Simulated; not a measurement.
# Fe2Ni2O8, r2SCAN +U: a self-consistent calculation at fixed positions

Program: an electronic-structure code (development build), plane waves with its own PAW datasets. The cell is a known structure type with other elements put in, at an estimated volume. It was generated, and needn't be a real material.

## Input

Lengths are in Å, energies in eV and positions fractional. Keys for the starting density, mixing and convergence are left out.

```yaml
crystal:
  lattice:
    - [0.0, 3.66870936, 0.0]
    - [5.98706919, -1.83435518, 0.0]
    - [1.93239103, 0.0, -6.09166361]
  atoms:
    - { symbol: Fe, position: [0.1947, 0.3894, 0.2012] }
    - { symbol: Fe, position: [0.8053, 0.6106, 0.7988] }
    - { symbol: Ni, position: [0.1023, 0.2046, 0.7709] }
    - { symbol: Ni, position: [0.8977, 0.7954, 0.2291] }
    - { symbol: O, position: [0.262, 0.524, 0.854] }
    - { symbol: O, position: [0.738, 0.476, 0.146] }
    - { symbol: O, position: [0.362, 0.724, 0.201] }
    - { symbol: O, position: [0.638, 0.276, 0.799] }
    - { symbol: O, position: [0.058, 0.116, 0.131] }
    - { symbol: O, position: [0.942, 0.884, 0.869] }
    - { symbol: O, position: [0.135, 0.27, 0.489] }
    - { symbol: O, position: [0.865, 0.73, 0.511] }
kpoints:
  mp_grid: { grid: [5, 3, 3], shift: [0.0, 0.0, 0.5] }
magnetization:
  spin_polarized: false
scf:
  occupations: { method: gaussian, width: 0.0248 }
  lower_state_search: "off"
hamiltonian:
  pseudopotentials: { kind: paw }
  xc: r2scan
  hubbard:
    projectors: all-electron-ortho-atomic
    sites:
      - { species: Fe, l: d, u_eff: 2.88 }
      - { species: Ni, l: d, u_eff: 5.79 }
basis:
  ecutwfc: 500
```

## Result

- Free energy: -25185.7572 eV per cell, -2098.8131 eV per atom (its zero depends on the PAW datasets)
- Energy extrapolated to zero smearing: -25185.7548 eV per cell
- Valence electrons: 116
- k-points at the start of the run: 23
- Spin: not polarised

Electrons near each atom are the smooth valence density's integral over a sphere (radii in Å: Fe 1.40, Ni 1.38, O 0.95). The spheres may overlap, only waves up to 11 Å⁻¹ are summed, and the values aren't ionic charges.

| Atom | Electrons |
|---|---|
| Fe 1 | 16.92 |
| Fe 2 | 16.92 |
| Ni 3 | 18.64 |
| Ni 4 | 18.64 |
| O 5 | 5.66 |
| O 6 | 5.66 |
| O 7 | 5.59 |
| O 8 | 5.59 |
| O 9 | 5.61 |
| O 10 | 5.61 |
| O 11 | 5.64 |
| O 12 | 5.64 |

Eigenvalues of the Hubbard occupation matrices (for one spin):

- Fe 1 3d: 0.31 0.35 0.72 0.81 0.91
- Fe 2 3d: 0.31 0.35 0.72 0.81 0.91
- Ni 3 3d: 0.48 0.65 0.97 0.98 0.99
- Ni 4 3d: 0.48 0.65 0.97 0.98 0.99

Long-wave Fourier components of the smooth valence density, as its integral over the cell times exp(-iG·r), in electrons:

| h k l | d, Å | Re | Im |
|---|---|---|---|
| 0 0 1 | 6.092 | 19.6 | 0.00 |
| 0 1 0 | 5.707 | -18.4 | 0.00 |
| 0 1 1 | 4.984 | 10.8 | 0.00 |
| 0 1 -1 | 3.650 | -19.8 | 0.00 |
| 1 0 0 | 3.493 | 39.3 | 0.00 |
| 1 -1 0 | 3.493 | 39.3 | 0.00 |
| 1 0 1 | 3.159 | -3.96 | 0.00 |
| 1 -1 -1 | 3.159 | -3.96 | 0.00 |
| 0 1 2 | 3.105 | 6.31 | 0.00 |
| 0 0 2 | 3.046 | -45.8 | 0.00 |
| 0 2 1 | 2.949 | 38.0 | 0.00 |
| 1 0 -1 | 2.916 | 8.96 | 0.00 |
| 1 -1 1 | 2.916 | 8.96 | 0.00 |
| 0 2 0 | 2.853 | -25.2 | 0.00 |

This state isn't known to be the ground state.
